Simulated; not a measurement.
# Dy2Cs2Cd2Se6, r2SCAN: a self-consistent calculation at fixed positions

Program: an electronic-structure code (development build), plane waves with its own PAW datasets. The cell is strained, with displaced atoms. It was generated, and needn't be a real material.

## Input

Lengths are in Å, energies in eV and positions fractional. Keys for the starting density, mixing and convergence are left out.

```yaml
crystal:
  lattice:
    - [4.118553, -0.029105, 0.022125]
    - [2.113576, -7.669548, 0.126503]
    - [-0.057806, 0.161669, -10.797428]
  atoms:
    - { symbol: Dy, position: [0.098891, 0.004811, 0.987412] }
    - { symbol: Dy, position: [0.945295, 0.025043, 0.513626] }
    - { symbol: Cs, position: [0.74504, 0.541334, 0.758356] }
    - { symbol: Cs, position: [0.282425, 0.487252, 0.247615] }
    - { symbol: Cd, position: [0.478667, 0.084713, 0.75421] }
    - { symbol: Cd, position: [0.538143, 0.927044, 0.229136] }
    - { symbol: Se, position: [0.351594, 0.25406, 0.948518] }
    - { symbol: Se, position: [0.641834, 0.740661, 0.443933] }
    - { symbol: Se, position: [0.624804, 0.770348, 0.058144] }
    - { symbol: Se, position: [0.386491, 0.264148, 0.564031] }
    - { symbol: Se, position: [0.068962, 0.867874, 0.742032] }
    - { symbol: Se, position: [0.941357, 0.142222, 0.271662] }
kpoints:
  mp_grid: { grid: [5, 3, 2], shift: [0.0, 0.5, 0.5] }
magnetization:
  spin_polarized: false
scf:
  occupations: { method: fermi_dirac }
  lower_state_search: standard
hamiltonian:
  pseudopotentials: { kind: paw }
  xc: r2scan
basis:
  ecutwfc: 500
```

## Result

- Free energy: -82019.4313 eV per cell, -6834.9526 eV per atom (its zero depends on the PAW datasets)
- Energy extrapolated to zero smearing: -82019.1708 eV per cell
- Valence electrons: 194
- k-points at the start of the run: 15
- Spin: not polarised

Electrons near each atom are the smooth valence density's integral over a sphere (radii in Å: Dy 1.40, Cs 1.40, Cd 1.40, Se 1.40). The spheres may overlap, only waves up to 11 Å⁻¹ are summed, and the values aren't ionic charges.

| Atom | Electrons |
|---|---|
| Dy 1 | 17.96 |
| Dy 2 | 17.83 |
| Cs 3 | 6.73 |
| Cs 4 | 6.70 |
| Cd 5 | 19.01 |
| Cd 6 | 19.09 |
| Se 7 | 15.25 |
| Se 8 | 15.00 |
| Se 9 | 15.47 |
| Se 10 | 15.20 |
| Se 11 | 15.23 |
| Se 12 | 15.16 |

Long-wave Fourier components of the smooth valence density, as the integral over the cell of the density times exp(-iG·r), in electrons:

| h k l | d, Å | Re | Im |
|---|---|---|---|
| 0 0 1 | 10.793 | 1.02 | 3.47 |
| 0 1 0 | 7.652 | 73.2 | -3.98 |
| 0 1 -1 | 6.332 | -9.59 | 1.07 |
| 0 1 1 | 6.156 | 17.5 | 5.72 |
| 0 0 2 | 5.397 | 1.57 | -2.85 |
| 0 1 -2 | 4.474 | -8.96 | 1.17 |
| 0 1 2 | 4.349 | -0.67 | -5.22 |
| 1 1 0 | 3.991 | -18.1 | -3.20 |
| 1 0 0 | 3.963 | -16.6 | -2.35 |
| 0 2 0 | 3.826 | 0.10 | -3.34 |
| 1 1 -1 | 3.765 | 12.9 | -15.4 |
| 1 0 -1 | 3.723 | -25.4 | -17.8 |
| 1 1 1 | 3.721 | -33.4 | -9.68 |
| 1 0 1 | 3.717 | 14.2 | -13.9 |

This state isn't known to be the ground state. Spin polarisation was switched off, and a magnetic state may lie much lower.
